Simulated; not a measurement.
# Ga6Pd10, PBE: a self-consistent calculation at fixed positions

Program: an electronic-structure code (development build), plane waves with its own PAW datasets. The cell is strained, with displaced atoms. It was generated, and needn't be a real material.

## Input

Lengths are in Å, energies in eV and positions fractional. Keys for the starting density, mixing and convergence are left out.

```yaml
crystal:
  lattice:
    - [5.357554, 0.041214, -0.026951]
    - [0.079918, 10.475225, 0.074831]
    - [-0.020039, 0.028693, 3.932142]
  atoms:
    - { symbol: Ga, position: [0.306887, 0.414182, 0.496488] }
    - { symbol: Ga, position: [0.674907, 0.632285, 0.523286] }
    - { symbol: Ga, position: [0.803303, 0.11541, 0.51286] }
    - { symbol: Ga, position: [0.178624, 0.882543, 0.486418] }
    - { symbol: Pd, position: [0.971256, 0.504484, 0.024592] }
    - { symbol: Pd, position: [0.498404, 0.998978, 0.962137] }
    - { symbol: Ga, position: [0.990811, 0.004268, 0.956443] }
    - { symbol: Ga, position: [0.50817, 0.504217, 0.96498] }
    - { symbol: Pd, position: [0.306405, 0.146869, 0.492189] }
    - { symbol: Pd, position: [0.662448, 0.834905, 0.488616] }
    - { symbol: Pd, position: [0.843583, 0.370692, 0.528956] }
    - { symbol: Pd, position: [0.166276, 0.653079, 0.444043] }
    - { symbol: Pd, position: [0.072701, 0.226134, 0.015683] }
    - { symbol: Pd, position: [0.908762, 0.75961, 0.013863] }
    - { symbol: Pd, position: [0.604818, 0.253361, 0.019727] }
    - { symbol: Pd, position: [0.420238, 0.748892, 0.01245] }
kpoints:
  mp_grid: { grid: [4, 2, 5], shift: [0.0, 0.0, 0.0] }
magnetization:
  spin_polarized: false
scf:
  occupations: { method: fermi_dirac }
  lower_state_search: "off"
hamiltonian:
  pseudopotentials: { kind: paw }
  xc: pbe
basis:
  ecutwfc: 420
```

## Result

- Free energy: -92427.0742 eV per cell, -5776.6921 eV per atom (its zero depends on the PAW datasets)
- Energy extrapolated to zero smearing: -92426.9400 eV per cell
- Valence electrons: 258
- k-points at the start of the run: 22
- Spin: not polarised

Electrons near each atom are the smooth valence density's integral over a sphere (radii in Å: Ga 1.40, Pd 1.40). The spheres may overlap, only waves up to 11 Å⁻¹ are summed, and the values aren't ionic charges.

| Atom | Electrons |
|---|---|
| Ga 1 | 12.25 |
| Ga 2 | 12.75 |
| Ga 3 | 12.34 |
| Ga 4 | 12.37 |
| Pd 5 | 17.56 |
| Pd 6 | 17.48 |
| Ga 7 | 12.51 |
| Ga 8 | 12.46 |
| Pd 9 | 17.61 |
| Pd 10 | 17.93 |
| Pd 11 | 17.57 |
| Pd 12 | 17.80 |
| Pd 13 | 17.69 |
| Pd 14 | 17.79 |
| Pd 15 | 17.52 |
| Pd 16 | 17.80 |

Long-wave Fourier components of the smooth valence density, as the integral over the cell of the density times exp(-iG·r), in electrons:

| h k l | d, Å | Re | Im |
|---|---|---|---|
| 0 1 0 | 10.473 | 0.05 | 6.41 |
| 1 0 0 | 5.357 | 3.24 | 5.64 |
| 0 2 0 | 5.237 | -18.7 | -5.82 |
| 1 1 0 | 4.799 | -8.86 | -9.58 |
| 1 -1 0 | 4.740 | -9.09 | 1.76 |
| 0 0 1 | 3.932 | 7.02 | -1.86 |
| 1 2 0 | 3.774 | -10.7 | -5.16 |
| 1 -2 0 | 3.716 | 12.4 | -2.23 |
| 0 1 1 | 3.699 | 8.97 | 1.58 |
| 0 1 -1 | 3.663 | -1.16 | -7.96 |
| 0 3 0 | 3.491 | -12.6 | -13.4 |
| 1 0 -1 | 3.185 | 6.80 | 12.0 |
| 0 2 1 | 3.166 | -0.55 | 9.46 |
| 1 0 1 | 3.154 | -8.14 | 1.89 |

This state isn't known to be the ground state.
